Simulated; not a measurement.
# LuCu5, r2SCAN: a self-consistent calculation at fixed positions

Program: an electronic-structure code (development build), plane waves with its own PAW datasets. The cell is strained, with displaced atoms. It was generated, and needn't be a real material.

## Input

Lengths are in Å, energies in eV and positions fractional. Keys for the starting density, mixing and convergence are left out.

```yaml
crystal:
  lattice:
    - [-0.047265, 3.604455, 3.456585]
    - [3.515846, 0.00801, 3.40131]
    - [3.591955, 3.62529, -0.0681]
  atoms:
    - { symbol: Lu, position: [0.988388, 0.031811, 0.991756] }
    - { symbol: Cu, position: [0.632369, 0.650047, 0.624964] }
    - { symbol: Cu, position: [0.092788, 0.644167, 0.63726] }
    - { symbol: Cu, position: [0.618386, 0.626525, 0.110559] }
    - { symbol: Cu, position: [0.613262, 0.124446, 0.617141] }
    - { symbol: Cu, position: [0.26528, 0.256917, 0.231875] }
kpoints:
  mp_grid: { grid: [4, 5, 4], shift: [0.0, 0.0, 0.0] }
magnetization:
  spin_polarized: false
scf:
  occupations: { method: tetrahedron }
  lower_state_search: "off"
hamiltonian:
  pseudopotentials: { kind: paw }
  xc: r2scan
basis:
  ecutwfc: 500
```

## Result

- Free energy: -47900.2577 eV per cell, -7983.3763 eV per atom (its zero depends on the PAW datasets)
- Valence electrons: 120
- k-points at the start of the run: 42
- Spin: not polarised

Electrons near each atom are the smooth valence density's integral over a sphere (radii in Å: Lu 1.40, Cu 1.40). The spheres may overlap, only waves up to 11 Å⁻¹ are summed, and the values aren't ionic charges.

| Atom | Electrons |
|---|---|
| Lu 1 | 22.84 |
| Cu 2 | 18.75 |
| Cu 3 | 18.73 |
| Cu 4 | 18.72 |
| Cu 5 | 18.77 |
| Cu 6 | 18.27 |

Long-wave Fourier components of the smooth valence density, as the integral over the cell of the density times exp(-iG·r), in electrons:

| h k l | d, Å | Re | Im |
|---|---|---|---|
| 0 0 1 | 4.162 | 0.07 | 9.29 |
| 1 0 0 | 4.130 | -3.44 | 10.0 |
| 1 1 1 | 4.054 | 2.38 | -13.6 |
| 0 1 0 | 4.043 | -0.73 | 5.90 |
| 1 0 1 | 3.611 | 0.20 | 1.95 |
| 0 1 1 | 3.576 | -4.69 | -3.47 |
| 1 1 0 | 3.461 | -2.12 | 0.04 |
| 1 1 2 | 2.551 | 29.1 | 2.08 |
| 1 0 -1 | 2.532 | 28.9 | -5.78 |
| 1 -1 0 | 2.531 | 28.7 | 0.41 |
| 0 1 -1 | 2.503 | 27.8 | -6.59 |
| 2 1 1 | 2.494 | 28.6 | 3.70 |
| 1 2 1 | 2.445 | 28.3 | -2.06 |
| 1 0 2 | 2.181 | 26.1 | 33.8 |

This state isn't known to be the ground state.
